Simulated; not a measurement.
# Co5Br5, a composed functional +U: a self-consistent calculation at fixed positions

Program: an electronic-structure code (development build), plane waves with its own PAW datasets. The cell is a slab in vacuum. It was generated, and needn't be a real material.

## Input

Lengths are in Å, energies in eV and positions fractional. Keys for the starting density, mixing and convergence are left out.

```yaml
crystal:
  lattice:
    - [3.797215, 0.0, 0.0]
    - [0.040308, 3.857071, 0.0]
    - [0.0, 0.0, 25.773769]
  atoms:
    - { symbol: Co, position: [0.751673, 0.267815, 0.049854], spin: 3.0 }
    - { symbol: Co, position: [0.22147, 0.761781, 0.154353], spin: 3.0 }
    - { symbol: Co, position: [0.743421, 0.225947, 0.259918], spin: 3.0 }
    - { symbol: Co, position: [0.235041, 0.748991, 0.35901], spin: 3.0 }
    - { symbol: Co, position: [0.760954, 0.228909, 0.460435], spin: 3.0 }
    - { symbol: Br, position: [0.225477, 0.74606, 0.050889], spin: 0.0 }
    - { symbol: Br, position: [0.740909, 0.245162, 0.152934], spin: 0.0 }
    - { symbol: Br, position: [0.255449, 0.72064, 0.25579], spin: 0.0 }
    - { symbol: Br, position: [0.767929, 0.239346, 0.36367], spin: 0.0 }
    - { symbol: Br, position: [0.26451, 0.72908, 0.468653], spin: 0.0 }
kpoints:
  mp_grid: { grid: [5, 5, 1], shift: [0.0, 0.5, 0.0] }
magnetization:
  spin_polarized: true
scf:
  occupations: { method: fermi_dirac }
  lower_state_search: full
hamiltonian:
  pseudopotentials: { kind: paw }
  xc: { exchange: r2scan, correlation: pbe }
  hubbard:
    projectors: all-electron-ortho-atomic
    sites: [{ species: Co, l: d, u_eff: 6.62 }]
basis:
  ecutwfc: 500
```

## Result

- Free energy: -39613.7472 eV per cell, -3961.3747 eV per atom (its zero depends on the PAW datasets)
- Energy extrapolated to zero smearing: -39613.7472 eV per cell
- Valence electrons: 120
- k-points at the start of the run: 13
- Spin: collinear
- Total spin moment of the cell: about 2.0 μB

Electrons near each atom are the smooth valence density's integral over a sphere (radii in Å: Co 1.39, Br 1.40). The spheres may overlap, only waves up to 11 Å⁻¹ are summed, and the values aren't ionic charges. The spin moments are the program's own, from other spheres that don't overlap.

| Atom | Electrons | Spin moment, μB |
|---|---|---|
| Co 1 | 16.05 | -1.90 |
| Co 2 | 16.15 | 1.91 |
| Co 3 | 16.10 | 1.92 |
| Co 4 | 16.11 | -1.91 |
| Co 5 | 16.09 | 1.88 |
| Br 6 | 6.21 | 0.00 |
| Br 7 | 6.25 | 0.01 |
| Br 8 | 6.25 | 0.01 |
| Br 9 | 6.27 | 0.00 |
| Br 10 | 6.19 | 0.00 |

Long-wave Fourier components of the smooth valence density, as its integral over the cell times exp(-iG·r), in electrons:

| h k l | d, Å | Re | Im |
|---|---|---|---|
| 0 0 1 | 25.774 | -3.54 | -74.6 |
| 0 0 2 | 12.887 | 3.91 | 0.41 |
| 0 0 3 | 8.591 | -2.52 | -27.0 |
| 0 0 4 | 6.443 | 4.08 | -1.36 |
| 0 0 5 | 5.155 | -4.49 | -19.1 |
| 0 0 6 | 4.296 | 5.95 | -0.46 |
| 0 1 0 | 3.857 | 2.34 | -9.49 |
| 0 1 1 | 3.815 | -1.91 | -2.08 |
| 0 1 -1 | 3.815 | -2.91 | 2.49 |
| 1 0 0 | 3.797 | 4.69 | 10.0 |
| 1 0 1 | 3.756 | 0.19 | -2.99 |
| 1 0 -1 | 3.756 | 0.55 | 2.84 |
| 0 1 2 | 3.695 | -1.73 | -11.4 |
| 0 1 -2 | 3.695 | -2.25 | -13.3 |

This state isn't known to be the ground state.
